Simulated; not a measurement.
# Ba2Cd2Bi2F2, r2SCAN: a self-consistent calculation at fixed positions

Program: an electronic-structure code (development build), plane waves with its own PAW datasets. The cell is a known structure type with other elements put in, then strained and with its atoms displaced. It was generated, and needn't be a real material.

## Input

Lengths are in Å, energies in eV and positions fractional. Keys for the starting density, mixing and convergence are left out.

```yaml
crystal:
  lattice:
    - [4.802807, 0.072686, -0.074061]
    - [0.072686, 4.693948, 0.111029]
    - [-0.157528, 0.236159, 10.032752]
  atoms:
    - { symbol: Ba, position: [0.235419, 0.26681, 0.354214] }
    - { symbol: Ba, position: [0.749736, 0.751672, 0.640356] }
    - { symbol: Cd, position: [0.235972, 0.75568, 0.998447] }
    - { symbol: Cd, position: [0.744914, 0.253655, 0.00085] }
    - { symbol: Bi, position: [0.276208, 0.250632, 0.814486] }
    - { symbol: Bi, position: [0.74276, 0.751898, 0.17926] }
    - { symbol: F, position: [0.252163, 0.746137, 0.495439] }
    - { symbol: F, position: [0.740411, 0.235282, 0.50052] }
kpoints:
  mp_grid: { grid: [4, 4, 2], shift: [0.5, 0.0, 0.5] }
magnetization:
  spin_polarized: false
scf:
  occupations: { method: methfessel_paxton, width: 0.0115 }
  lower_state_search: "off"
hamiltonian:
  pseudopotentials: { kind: paw }
  xc: r2scan
basis:
  ecutwfc: 500
```

## Result

- Free energy: -54916.3918 eV per cell, -6864.5490 eV per atom (its zero depends on the PAW datasets)
- Energy extrapolated to zero smearing: -54916.3918 eV per cell
- Valence electrons: 104
- k-points at the start of the run: 16
- Spin: not polarised

Electrons near each atom are the smooth valence density's integral over a sphere (radii in Å: Ba 1.40, Cd 1.40, Bi 1.40, F 0.96). The spheres may overlap, only waves up to 11 Å⁻¹ are summed, and the values aren't ionic charges.

| Atom | Electrons |
|---|---|
| Ba 1 | 7.30 |
| Ba 2 | 7.30 |
| Cd 3 | 18.69 |
| Cd 4 | 18.70 |
| Bi 5 | 12.99 |
| Bi 6 | 13.00 |
| F 7 | 6.71 |
| F 8 | 6.71 |

Long-wave Fourier components of the smooth valence density, as its integral over the cell times exp(-iG·r), in electrons:

| h k l | d, Å | Re | Im |
|---|---|---|---|
| 0 0 1 | 10.021 | 25.2 | -0.04 |
| 0 0 2 | 5.010 | 28.7 | -0.22 |
| 1 0 0 | 4.799 | -1.38 | 0.21 |
| 0 1 0 | 4.688 | 0.15 | 0.06 |
| 1 0 -1 | 4.384 | -10.8 | 1.95 |
| 0 1 1 | 4.327 | 11.2 | 0.56 |
| 1 0 1 | 4.275 | 11.1 | -1.25 |
| 0 1 -1 | 4.170 | -10.8 | -0.17 |
| 1 0 -2 | 3.523 | -21.7 | 1.15 |
| 0 1 2 | 3.508 | 22.3 | 0.24 |
| 1 0 2 | 3.411 | 24.0 | 0.43 |
| 1 1 0 | 3.408 | 14.5 | 3.17 |
| 0 1 -2 | 3.344 | -19.7 | 1.35 |
| 0 0 3 | 3.340 | 7.52 | -0.87 |

This state isn't known to be the ground state.
